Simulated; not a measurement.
# Pb2Pd4Gd4, a composed functional: a self-consistent calculation at fixed positions

Program: an electronic-structure code (development build), plane waves with its own PAW datasets. The cell matches entry 1532874 of the Crystallography Open Database, at 1.008 times its volume per atom.

## Input

Lengths are in Å, energies in eV and positions fractional. Keys for the starting density, mixing and convergence are left out.

```yaml
crystal:
  lattice:
    - [7.802457, 0.0, 0.0]
    - [0.0, 7.802457, 0.0]
    - [0.0, 0.0, 3.730049]
  atoms:
    - { symbol: Pb, position: [0.0, 0.0, 0.0] }
    - { symbol: Pb, position: [0.5, 0.5, 0.0] }
    - { symbol: Pd, position: [0.3762, 0.8762, 0.0] }
    - { symbol: Pd, position: [0.1238, 0.3762, 0.0] }
    - { symbol: Pd, position: [0.6238, 0.1238, 0.0] }
    - { symbol: Pd, position: [0.8762, 0.6238, 0.0] }
    - { symbol: Gd, position: [0.1746, 0.6746, 0.5] }
    - { symbol: Gd, position: [0.3254, 0.1746, 0.5] }
    - { symbol: Gd, position: [0.8254, 0.3254, 0.5] }
    - { symbol: Gd, position: [0.6746, 0.8254, 0.5] }
kpoints:
  mp_grid: { grid: [3, 3, 5], shift: [0.5, 0.5, 0.0] }
magnetization:
  spin_polarized: false
scf:
  occupations: { method: fermi_dirac }
hamiltonian:
  pseudopotentials: { kind: paw }
  xc: { exchange: r2scan, correlation: pbe }
basis:
  ecutwfc: 500
```

## Result

- Free energy: -89135.6695 eV per cell, -8913.5670 eV per atom (its zero depends on the PAW datasets)
- Energy extrapolated to zero smearing: -89135.4128 eV per cell
- Valence electrons: 172
- k-points at the start of the run: 23 (the crystal's symmetry wasn't imposed)
- Spin: not polarised

Electrons near each atom are the smooth valence density's integral over a sphere (radii in Å: Pb 1.40, Pd 1.40, Gd 1.40). The spheres may overlap, only waves up to 11 Å⁻¹ are summed, and the values aren't ionic charges.

| Atom | Electrons |
|---|---|
| Pb 1 | 12.10 |
| Pb 2 | 12.10 |
| Pd 3 | 17.42 |
| Pd 4 | 17.42 |
| Pd 5 | 17.42 |
| Pd 6 | 17.42 |
| Gd 7 | 15.90 |
| Gd 8 | 15.90 |
| Gd 9 | 15.90 |
| Gd 10 | 15.90 |

Long-wave Fourier components of the smooth valence density, as the integral over the cell of the density times exp(-iG·r), in electrons:

| h k l | d, Å | Re | Im |
|---|---|---|---|
| 1 1 0 | 5.517 | -21.6 | 0.00 |
| 1 -1 0 | 5.517 | -21.6 | 0.00 |
| 0 2 0 | 3.901 | -9.92 | 0.00 |
| 2 0 0 | 3.901 | -9.92 | 0.00 |
| 0 0 1 | 3.730 | 23.2 | 0.00 |
| 1 2 0 | 3.489 | 2.34 | 0.00 |
| 1 -2 0 | 3.489 | -2.34 | 0.00 |
| 2 1 0 | 3.489 | -2.34 | 0.00 |
| 2 -1 0 | 3.489 | 2.34 | 0.00 |
| 1 1 1 | 3.090 | 0.17 | 0.00 |
| 1 1 -1 | 3.090 | 0.17 | 0.00 |
| 1 -1 1 | 3.090 | 0.17 | 0.00 |
| 1 -1 -1 | 3.090 | 0.17 | 0.00 |
| 2 2 0 | 2.759 | 27.0 | 0.00 |

This state isn't known to be the ground state. Spin polarisation was switched off, and a magnetic state may lie much lower.
